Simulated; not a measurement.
# Ba2I2F2, PBE with spin-orbit coupling: a self-consistent calculation at fixed positions

Program: an electronic-structure code (development build), plane waves with its own PAW datasets. The cell is a known structure type with other elements put in, at an estimated volume, with no exact symmetry. It was generated, and needn't be a real material.

## Input

Lengths are in Å, energies in eV and positions fractional. Keys for the starting density, mixing and convergence are left out.

```yaml
crystal:
  lattice:
    - [4.56788584, 0.04026252, -0.03792319]
    - [0.04026252, 4.5718778, -0.02484719]
    - [-0.06487816, -0.04250844, 8.03068542]
  atoms:
    - { symbol: Ba, position: [0.228622, 0.263904, 0.173932] }
    - { symbol: Ba, position: [0.713708, 0.715262, 0.832227] }
    - { symbol: I, position: [0.265705, 0.257028, 0.663412] }
    - { symbol: I, position: [0.7774, 0.788675, 0.344073] }
    - { symbol: F, position: [0.728436, 0.247078, 9.0e-05] }
    - { symbol: F, position: [0.253764, 0.779756, 0.016123] }
kpoints:
  mp_grid: { grid: [4, 4, 3], shift: [0.5, 0.5, 0.0] }
magnetization:
  noncollinear: true
  spin_orbit: true
scf:
  occupations: { method: fermi_dirac }
hamiltonian:
  pseudopotentials: { kind: paw_fr }
  xc: pbe
basis:
  ecutwfc: 420
```

## Result

- Free energy: -28568.6723 eV per cell, -4761.4454 eV per atom (its zero depends on the PAW datasets)
- Energy extrapolated to zero smearing: -28568.6723 eV per cell
- Valence electrons: 68
- k-points at the start of the run: 24
- Spin: spinor wavefunctions, with every site's spin moment under 0.01 μB

Electrons near each atom are the smooth valence density's integral over a sphere (radii in Å: Ba 1.40, I 1.40, F 0.96). The spheres may overlap, only waves up to 11 Å⁻¹ are summed, and the values aren't ionic charges.

| Atom | Electrons |
|---|---|
| Ba 1 | 7.37 |
| Ba 2 | 7.37 |
| I 3 | 15.19 |
| I 4 | 15.19 |
| F 5 | 6.71 |
| F 6 | 6.71 |

Long-wave Fourier components of the smooth valence density, as the integral over the cell of the density times exp(-iG·r), in electrons:

| h k l | d, Å | Re | Im |
|---|---|---|---|
| 0 0 1 | 8.030 | 4.65 | -0.47 |
| 0 1 0 | 4.571 | 2.14 | -0.60 |
| 1 0 0 | 4.567 | -0.60 | -0.29 |
| 0 0 2 | 4.015 | -3.99 | -0.54 |
| 1 0 -1 | 3.998 | -13.1 | 4.16 |
| 0 1 -1 | 3.991 | -13.3 | 3.35 |
| 0 1 1 | 3.955 | 11.5 | -3.97 |
| 1 0 1 | 3.942 | 9.46 | -4.76 |
| 1 1 0 | 3.259 | -16.9 | 3.73 |
| 1 -1 0 | 3.203 | 17.6 | -0.54 |
| 1 1 -1 | 3.040 | 15.0 | -3.11 |
| 1 0 -2 | 3.040 | 24.4 | -0.25 |
| 0 1 -2 | 3.032 | 23.9 | -1.03 |
| 0 1 2 | 3.001 | -21.7 | 3.10 |

This state isn't known to be the ground state.
